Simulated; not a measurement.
# Ni4CoGe2S7, PBEsol: a self-consistent calculation at fixed positions

Program: an electronic-structure code (development build), plane waves with its own PAW datasets. The cell is a slab in vacuum. It was generated, and needn't be a real material.

## Input

Lengths are in Å, energies in eV and positions fractional. Keys for the starting density, mixing and convergence are left out.

```yaml
crystal:
  lattice:
    - [10.013921, 0.0, 0.0]
    - [-0.845671, -8.394972, 0.0]
    - [0.0, 0.0, 19.85970552]
  atoms:
    - { symbol: Ni, position: [0.879635, 0.071746, 0.48946619], spin: 2.0 }
    - { symbol: Ni, position: [0.502218, 0.97658, 0.50865494], spin: 2.0 }
    - { symbol: Ni, position: [0.614174, 0.381995, 0.42800232], spin: 2.0 }
    - { symbol: Ni, position: [0.775939, 0.672687, 0.55068892], spin: 2.0 }
    - { symbol: Co, position: [0.414962, 0.527255, 0.57170745], spin: 3.0 }
    - { symbol: Ge, position: [0.237064, 0.216536, 0.47032531] }
    - { symbol: Ge, position: [0.161148, 0.806499, 0.53927029] }
    - { symbol: S, position: [0.080323, 0.987061, 0.45723583] }
    - { symbol: S, position: [0.273343, 0.324333, 0.57199768] }
    - { symbol: S, position: [0.354682, 0.744917, 0.50744429] }
    - { symbol: S, position: [0.442255, 0.151686, 0.43957128] }
    - { symbol: S, position: [0.712467, 0.878484, 0.48361974] }
    - { symbol: S, position: [0.629485, 0.463485, 0.54185788] }
    - { symbol: S, position: [0.999478, 0.592483, 0.51994839] }
kpoints:
  mp_grid: { grid: [2, 2, 1], shift: [0.0, 0.5, 0.0] }
magnetization:
  spin_polarized: true
scf:
  occupations: { method: fermi_dirac, width: 0.1496 }
hamiltonian:
  pseudopotentials: { kind: paw }
  xc: pbesol
efield:
  axis: 3
  dipole_correction: true
basis:
  ecutwfc: 420
```

## Result

- Free energy: -43006.6092 eV per cell, -3071.9007 eV per atom (its zero depends on the PAW datasets)
- Energy extrapolated to zero smearing: -43005.9425 eV per cell
- Valence electrons: 159
- k-points at the start of the run: 2
- Spin: collinear
- Total spin moment of the cell: about 2.7 μB

Electrons near each atom are the smooth valence density's integral over a sphere (radii in Å: Ni 1.38, Co 1.39, Ge 1.40, S 1.32). The spheres may overlap, only waves up to 11 Å⁻¹ are summed, and the values aren't ionic charges. The spin moments are the program's own, from other spheres that don't overlap.

| Atom | Electrons | Spin moment, μB |
|---|---|---|
| Ni 1 | 17.27 | 0.69 |
| Ni 2 | 17.45 | -0.35 |
| Ni 3 | 17.02 | 0.79 |
| Ni 4 | 17.35 | -0.69 |
| Co 5 | 16.45 | 1.81 |
| Ge 6 | 12.98 | 0.00 |
| Ge 7 | 12.99 | 0.00 |
| S 8 | 5.25 | 0.01 |
| S 9 | 5.36 | 0.10 |
| S 10 | 5.37 | 0.02 |
| S 11 | 5.36 | 0.03 |
| S 12 | 5.23 | 0.00 |
| S 13 | 5.26 | 0.04 |
| S 14 | 5.12 | -0.08 |

Long-wave Fourier components of the smooth valence density, as its integral over the cell times exp(-iG·r), in electrons:

| h k l | d, Å | Re | Im |
|---|---|---|---|
| 0 0 1 | 19.860 | -151 | 6.50 |
| 1 0 0 | 9.963 | -25.1 | 2.71 |
| 0 0 2 | 9.930 | 127 | -11.9 |
| 1 0 1 | 8.906 | 27.1 | -2.64 |
| 1 0 -1 | 8.906 | 17.3 | -3.07 |
| 0 1 0 | 8.395 | 3.22 | 3.01 |
| 0 1 1 | 7.732 | -22.2 | -13.1 |
| 0 1 -1 | 7.732 | 9.91 | 5.66 |
| 1 0 2 | 7.033 | -22.5 | 2.89 |
| 1 0 -2 | 7.033 | -6.32 | 3.37 |
| 1 -1 0 | 6.763 | 26.2 | -15.6 |
| 0 0 3 | 6.620 | -94.7 | 15.3 |
| 0 1 2 | 6.411 | 43.8 | 22.4 |
| 0 1 -2 | 6.411 | -15.6 | -11.4 |

A later search on this cell and these settings reached a state 2.5 meV per atom lower, so the state above isn't the ground state.
